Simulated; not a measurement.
# Sr2Pd2Sn6, a composed functional: a self-consistent calculation at fixed positions

Program: an electronic-structure code (development build), plane waves with its own PAW datasets. The cell is strained, with displaced atoms. It was generated, and needn't be a real material.

## Input

Lengths are in Å, energies in eV and positions fractional. Keys for the starting density, mixing and convergence are left out.

```yaml
crystal:
  lattice:
    - [-2.236625, 2.426953, 5.37191]
    - [4.694926, 0.02846, 0.082414]
    - [2.293545, 7.435271, -5.413494]
  atoms:
    - { symbol: Sr, position: [0.972405, 0.008318, 0.989717] }
    - { symbol: Sr, position: [0.446036, 0.989337, 0.475566] }
    - { symbol: Pd, position: [0.488376, 0.669963, 0.18864] }
    - { symbol: Pd, position: [0.942802, 0.596011, 0.652331] }
    - { symbol: Sn, position: [0.14225, 0.278855, 0.636887] }
    - { symbol: Sn, position: [0.592967, 0.273612, 0.115191] }
    - { symbol: Sn, position: [0.390952, 0.685849, 0.933547] }
    - { symbol: Sn, position: [0.856714, 0.801439, 0.384447] }
    - { symbol: Sn, position: [0.079192, 0.410766, 0.262049] }
    - { symbol: Sn, position: [0.591628, 0.391637, 0.786725] }
kpoints:
  mp_grid: { grid: [3, 4, 2], shift: [0.5, 0.5, 0.0] }
magnetization:
  spin_polarized: false
scf:
  occupations: { method: fermi_dirac }
  lower_state_search: "off"
hamiltonian:
  pseudopotentials: { kind: paw }
  xc: { exchange: slater, correlation: lyp }
basis:
  ecutwfc: 420
```

## Result

- Free energy: -55298.2753 eV per cell, -5529.8275 eV per atom (its zero depends on the PAW datasets)
- Energy extrapolated to zero smearing: -55298.2100 eV per cell
- Valence electrons: 140
- k-points at the start of the run: 12
- Spin: not polarised

Electrons near each atom are the smooth valence density's integral over a sphere (radii in Å: Sr 1.40, Pd 1.40, Sn 1.40). The spheres may overlap, only waves up to 11 Å⁻¹ are summed, and the values aren't ionic charges.

| Atom | Electrons |
|---|---|
| Sr 1 | 8.04 |
| Sr 2 | 8.02 |
| Pd 3 | 17.75 |
| Pd 4 | 17.54 |
| Sn 5 | 12.49 |
| Sn 6 | 12.52 |
| Sn 7 | 12.54 |
| Sn 8 | 12.45 |
| Sn 9 | 12.36 |
| Sn 10 | 12.39 |

Long-wave Fourier components of the smooth valence density, as its integral over the cell times exp(-iG·r), in electrons:

| h k l | d, Å | Re | Im |
|---|---|---|---|
| 0 0 1 | 9.007 | 2.06 | -5.05 |
| 1 0 0 | 5.805 | -4.40 | 3.07 |
| 1 0 -1 | 5.421 | -30.8 | -12.7 |
| 0 0 2 | 4.504 | -14.6 | -17.5 |
| 1 0 1 | 4.473 | -24.9 | 10.5 |
| 0 1 0 | 4.363 | -27.3 | 7.76 |
| 1 -1 -1 | 4.252 | -18.7 | 13.9 |
| 0 1 1 | 4.200 | 6.55 | -8.55 |
| 1 -1 0 | 4.112 | 5.08 | 4.97 |
| 1 0 -2 | 3.983 | 1.07 | 0.06 |
| 0 1 -1 | 3.701 | -11.6 | 5.28 |
| 1 -1 -2 | 3.624 | 2.47 | -9.36 |
| 0 1 2 | 3.420 | 15.5 | 21.7 |
| 1 -1 1 | 3.379 | 20.8 | 7.67 |

This state isn't known to be the ground state.
